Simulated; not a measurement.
# Al2F10Mn2, PBE: a self-consistent calculation at fixed positions

Program: an electronic-structure code (development build), plane waves with its own PAW datasets. The cell is strained, with displaced atoms. It was generated, and needn't be a real material.

## Input

Lengths are in Å, energies in eV and positions fractional. Keys for the starting density, mixing and convergence are left out.

```yaml
crystal:
  lattice:
    - [-9.481706, -0.061933, -0.038212]
    - [0.014339, 0.012299, 3.567986]
    - [0.039142, 4.917309, 1.800912]
  atoms:
    - { symbol: Al, position: [0.752511, 0.767077, 0.39788] }
    - { symbol: Al, position: [0.236196, 0.193519, 0.623447] }
    - { symbol: F, position: [0.889536, 0.619221, 0.681384] }
    - { symbol: F, position: [0.109092, 0.380662, 0.333949] }
    - { symbol: F, position: [0.610084, 0.706593, 0.653096] }
    - { symbol: F, position: [0.380008, 0.378208, 0.308449] }
    - { symbol: F, position: [0.742641, 0.257074, 0.39094] }
    - { symbol: F, position: [0.255195, 0.657585, 0.584137] }
    - { symbol: F, position: [0.893877, 0.908147, 0.131368] }
    - { symbol: F, position: [0.113735, 0.094275, 0.885604] }
    - { symbol: F, position: [0.59435, 0.905746, 0.120289] }
    - { symbol: F, position: [0.383349, 0.080269, 0.864316] }
    - { symbol: Mn, position: [0.990135, 0.502143, 0.991387] }
    - { symbol: Mn, position: [0.514986, 0.4971, 0.949239] }
kpoints:
  mp_grid: { grid: [2, 5, 4], shift: [0.0, 0.5, 0.0] }
magnetization:
  spin_polarized: false
scf:
  occupations: { method: fermi_dirac }
  lower_state_search: "off"
hamiltonian:
  pseudopotentials: { kind: paw }
  xc: pbe
basis:
  ecutwfc: 420
```

## Result

- Free energy: -16961.5862 eV per cell, -1211.5419 eV per atom (its zero depends on the PAW datasets)
- Energy extrapolated to zero smearing: -16961.3173 eV per cell
- Valence electrons: 106
- k-points at the start of the run: 22
- Spin: not polarised

Electrons near each atom are the smooth valence density's integral over a sphere (radii in Å: Al 1.40, F 0.96, Mn 1.40). The spheres may overlap, only waves up to 11 Å⁻¹ are summed, and the values aren't ionic charges.

| Atom | Electrons |
|---|---|
| Al 1 | 3.82 |
| Al 2 | 4.72 |
| F 3 | 6.80 |
| F 4 | 6.75 |
| F 5 | 6.83 |
| F 6 | 6.69 |
| F 7 | 6.83 |
| F 8 | 6.85 |
| F 9 | 6.75 |
| F 10 | 6.77 |
| F 11 | 6.72 |
| F 12 | 6.75 |
| Mn 13 | 14.74 |
| Mn 14 | 14.77 |

Long-wave Fourier components of the smooth valence density, as its integral over the cell times exp(-iG·r), in electrons:

| h k l | d, Å | Re | Im |
|---|---|---|---|
| 1 0 0 | 9.481 | -0.22 | 0.78 |
| 0 0 1 | 4.911 | 18.2 | 3.28 |
| 2 0 0 | 4.740 | 19.0 | -0.61 |
| 1 0 -1 | 4.384 | -3.77 | 4.21 |
| 1 0 1 | 4.338 | 5.68 | -1.60 |
| 2 0 -1 | 3.433 | 33.3 | -3.06 |
| 2 0 1 | 3.389 | 33.1 | 4.20 |
| 0 1 1 | 3.361 | -10.5 | -3.82 |
| 0 1 0 | 3.346 | -20.0 | 0.83 |
| 1 -1 -1 | 3.180 | -5.84 | -8.78 |
| 3 0 0 | 3.160 | 1.49 | 6.76 |
| 1 -1 0 | 3.158 | 6.60 | 3.57 |
| 1 1 1 | 3.156 | 8.81 | -5.63 |
| 1 1 0 | 3.152 | -11.5 | 0.64 |

This state isn't known to be the ground state.
